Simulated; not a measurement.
# YRu2Ge2, a composed functional: a self-consistent calculation at fixed positions

Program: an electronic-structure code (development build), plane waves with its own PAW datasets. The cell is a known structure type with other elements put in, at an estimated volume. It was generated, and needn't be a real material.

## Input

Lengths are in Å, energies in eV and positions fractional. Keys for the starting density, mixing and convergence are left out.

```yaml
crystal:
  lattice:
    - [0.0, 4.233009, 0.0]
    - [4.233009, 0.0, 0.0]
    - [2.116504, 2.116504, -4.85726]
  atoms:
    - { symbol: "Y", position: [0.0, 0.0, 0.0] }
    - { symbol: Ru, position: [0.75, 0.25, 0.5], spin: 2.0 }
    - { symbol: Ru, position: [0.25, 0.75, 0.5], spin: 2.0 }
    - { symbol: Ge, position: [0.375, 0.375, 0.25] }
    - { symbol: Ge, position: [0.625, 0.625, 0.75] }
kpoints:
  mp_grid: { grid: [3, 3, 2], shift: [0, 0, 0] }
magnetization:
  spin_polarized: true
scf:
  occupations: { method: fermi_dirac }
hamiltonian:
  pseudopotentials: { kind: paw }
  xc:
    exchange: hjs_pbesol
    correlation: pbesol
    exx: { coeff: 0.249, omega: 0.267 }
basis:
  ecutwfc: 420
```

## Result

The hybrid ran on the mesh above. Its free energy and density were then corrected to a 5×5×4 mesh, by adding the change that a PBEsol run showed between the two meshes.

- Free energy: -24018.6116 eV per cell, -4803.7223 eV per atom (its zero depends on the PAW datasets)
- Valence electrons: 71
- k-points at the start of the run: 8
- Spin: collinear, with every site's spin moment under 0.01 μB

Electrons near each atom are the smooth valence density's integral over a sphere (radii in Å: Y 1.40, Ru 1.40, Ge 1.40). The spheres may overlap, only waves up to 11 Å⁻¹ are summed, and the values aren't ionic charges.

| Atom | Electrons |
|---|---|
| Y 1 | 8.78 |
| Ru 2 | 15.45 |
| Ru 3 | 15.45 |
| Ge 4 | 13.54 |
| Ge 5 | 13.54 |

Long-wave Fourier components of the smooth valence density, as its integral over the cell times exp(-iG·r), in electrons:

| h k l | d, Å | Re | Im |
|---|---|---|---|
| 0 0 1 | 4.857 | -18.4 | 0.00 |
| 0 1 0 | 3.881 | -8.83 | 0.00 |
| 0 1 1 | 3.881 | -8.83 | 0.00 |
| 1 0 0 | 3.881 | -8.83 | 0.00 |
| 1 0 1 | 3.881 | -8.83 | 0.00 |
| 1 1 1 | 2.993 | 5.16 | 0.00 |
| 1 -1 0 | 2.993 | 5.17 | 0.00 |
| 0 1 2 | 2.572 | 16.7 | 0.00 |
| 0 1 -1 | 2.572 | 16.7 | 0.00 |
| 1 0 2 | 2.572 | 16.7 | 0.00 |
| 1 0 -1 | 2.572 | 16.7 | 0.00 |
| 1 1 0 | 2.548 | 20.5 | 0.00 |
| 1 1 2 | 2.548 | 20.5 | 0.00 |
| 1 -1 1 | 2.548 | 20.5 | 0.00 |

This state isn't known to be the ground state.
